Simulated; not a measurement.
# Cd2Br4, a composed functional: a self-consistent calculation at fixed positions

Program: an electronic-structure code (development build), plane waves with its own PAW datasets. The cell is strained, with displaced atoms. It was generated, and needn't be a real material.

## Input

Lengths are in Å, energies in eV and positions fractional. Keys for the starting density, mixing and convergence are left out.

```yaml
crystal:
  lattice:
    - [5.976245, 3.258271, -0.082984]
    - [-2.011583, 3.292048, 0.011188]
    - [1.917897, 1.063616, 6.314762]
  atoms:
    - { symbol: Cd, position: [0.006899, 0.989143, 0.020137] }
    - { symbol: Cd, position: [0.477545, 0.403514, 0.015005] }
    - { symbol: Br, position: [0.277081, 0.496167, 0.730338] }
    - { symbol: Br, position: [0.742217, 0.011243, 0.77566] }
    - { symbol: Br, position: [0.278145, 0.006582, 0.242906] }
    - { symbol: Br, position: [0.736677, 0.477189, 0.250527] }
kpoints:
  mp_grid: { grid: [3, 5, 3], shift: [0.5, 0.0, 0.5] }
magnetization:
  spin_polarized: false
scf:
  occupations: { method: fermi_dirac, width: 0.0114 }
  lower_state_search: "off"
hamiltonian:
  pseudopotentials: { kind: paw }
  xc: { exchange: { slater: 0.87, pbe: 0.13 }, correlation: pbe }
basis:
  ecutwfc: 420
```

## Result

- Free energy: -26864.2861 eV per cell, -4477.3810 eV per atom (its zero depends on the PAW datasets)
- Energy extrapolated to zero smearing: -26864.2861 eV per cell
- Valence electrons: 68
- k-points at the start of the run: 23
- Spin: not polarised

Electrons near each atom are the smooth valence density's integral over a sphere (radii in Å: Cd 1.40, Br 1.40). The spheres may overlap, only waves up to 11 Å⁻¹ are summed, and the values aren't ionic charges.

| Atom | Electrons |
|---|---|
| Cd 1 | 18.58 |
| Cd 2 | 18.95 |
| Br 3 | 5.99 |
| Br 4 | 6.06 |
| Br 5 | 6.24 |
| Br 6 | 6.03 |

Long-wave Fourier components of the smooth valence density, as its integral over the cell times exp(-iG·r), in electrons:

| h k l | d, Å | Re | Im |
|---|---|---|---|
| 1 0 0 | 6.450 | -2.60 | -3.10 |
| 0 0 1 | 6.341 | 36.1 | -3.97 |
| 1 0 1 | 5.469 | -0.17 | -2.27 |
| 1 0 -1 | 3.941 | 0.30 | -1.54 |
| 0 1 0 | 3.853 | 2.74 | -8.88 |
| 1 -1 0 | 3.381 | 26.7 | -8.10 |
| 2 0 1 | 3.332 | 27.5 | -0.46 |
| 0 1 1 | 3.300 | 2.59 | -7.89 |
| 1 0 2 | 3.287 | -1.21 | -3.31 |
| 0 1 -1 | 3.286 | 4.47 | -6.39 |
| 1 1 0 | 3.240 | 24.8 | 10.0 |
| 2 0 0 | 3.225 | 15.0 | 4.04 |
| 1 -1 1 | 3.206 | 12.7 | -9.91 |
| 0 0 2 | 3.171 | 14.9 | -6.15 |

This state isn't known to be the ground state.
